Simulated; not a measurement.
# Bi2Na6, r2SCAN: a self-consistent calculation at fixed positions

Program: an electronic-structure code (development build), plane waves with its own PAW datasets. The cell matches entry 1010291 of the Crystallography Open Database, at 0.987 times its volume per atom.

## Input

Lengths are in Å, energies in eV and positions fractional. Keys for the starting density, mixing and convergence are left out.

```yaml
crystal:
  lattice:
    - [5.424893, 0.0, 0.0]
    - [-2.712447, 4.698099, 0.0]
    - [0.0, 0.0, 9.61405]
  atoms:
    - { symbol: Bi, position: [0.3333, 0.6667, 0.25] }
    - { symbol: Bi, position: [0.6666, 0.3333, 0.75] }
    - { symbol: Na, position: [0.0, 0.0, 0.25] }
    - { symbol: Na, position: [0.0, 0.0, 0.75] }
    - { symbol: Na, position: [0.3333, 0.6667, 0.583] }
    - { symbol: Na, position: [0.6666, 0.3333, 0.083] }
    - { symbol: Na, position: [0.3333, 0.6667, 0.917] }
    - { symbol: Na, position: [0.6667, 0.3334, 0.417] }
kpoints:
  mp_grid: { grid: [4, 4, 2], shift: [0.0, 0.0, 0.0] }
magnetization:
  spin_polarized: false
scf:
  occupations: { method: fermi_dirac }
  lower_state_search: "off"
hamiltonian:
  pseudopotentials: { kind: paw }
  xc: r2scan
basis:
  ecutwfc: 500
```

## Result

- Free energy: -33757.8345 eV per cell, -4219.7293 eV per atom (its zero depends on the PAW datasets)
- Energy extrapolated to zero smearing: -33757.8259 eV per cell
- Valence electrons: 84
- k-points at the start of the run: 20
- Spin: not polarised

Electrons near each atom are the smooth valence density's integral over a sphere (radii in Å: Bi 1.40, Na 1.40). The spheres may overlap, only waves up to 11 Å⁻¹ are summed, and the values aren't ionic charges.

| Atom | Electrons |
|---|---|
| Bi 1 | 12.96 |
| Bi 2 | 12.96 |
| Na 3 | 8.27 |
| Na 4 | 8.27 |
| Na 5 | 8.22 |
| Na 6 | 8.22 |
| Na 7 | 8.22 |
| Na 8 | 8.22 |

Long-wave Fourier components of the smooth valence density, as its integral over the cell times exp(-iG·r), in electrons:

| h k l | d, Å | Re | Im |
|---|---|---|---|
| 0 0 2 | 4.807 | -23.3 | 0.00 |
| 0 1 0 | 4.698 | -11.6 | 0.00 |
| 1 -1 0 | 4.698 | -11.6 | -0.01 |
| 1 0 0 | 4.698 | -11.6 | -0.01 |
| 0 1 1 | 4.221 | 5.79 | 0.00 |
| 0 1 -1 | 4.221 | -5.78 | 0.00 |
| 1 -1 1 | 4.221 | 5.78 | 0.00 |
| 1 -1 -1 | 4.221 | -5.78 | 0.00 |
| 1 0 1 | 4.221 | -5.79 | -0.01 |
| 1 0 -1 | 4.221 | 5.78 | 0.00 |
| 0 1 2 | 3.360 | -12.1 | 0.00 |
| 0 1 -2 | 3.360 | -12.0 | 0.00 |
| 1 -1 2 | 3.360 | -12.0 | 0.00 |
| 1 -1 -2 | 3.360 | -12.0 | 0.00 |

This state isn't known to be the ground state.
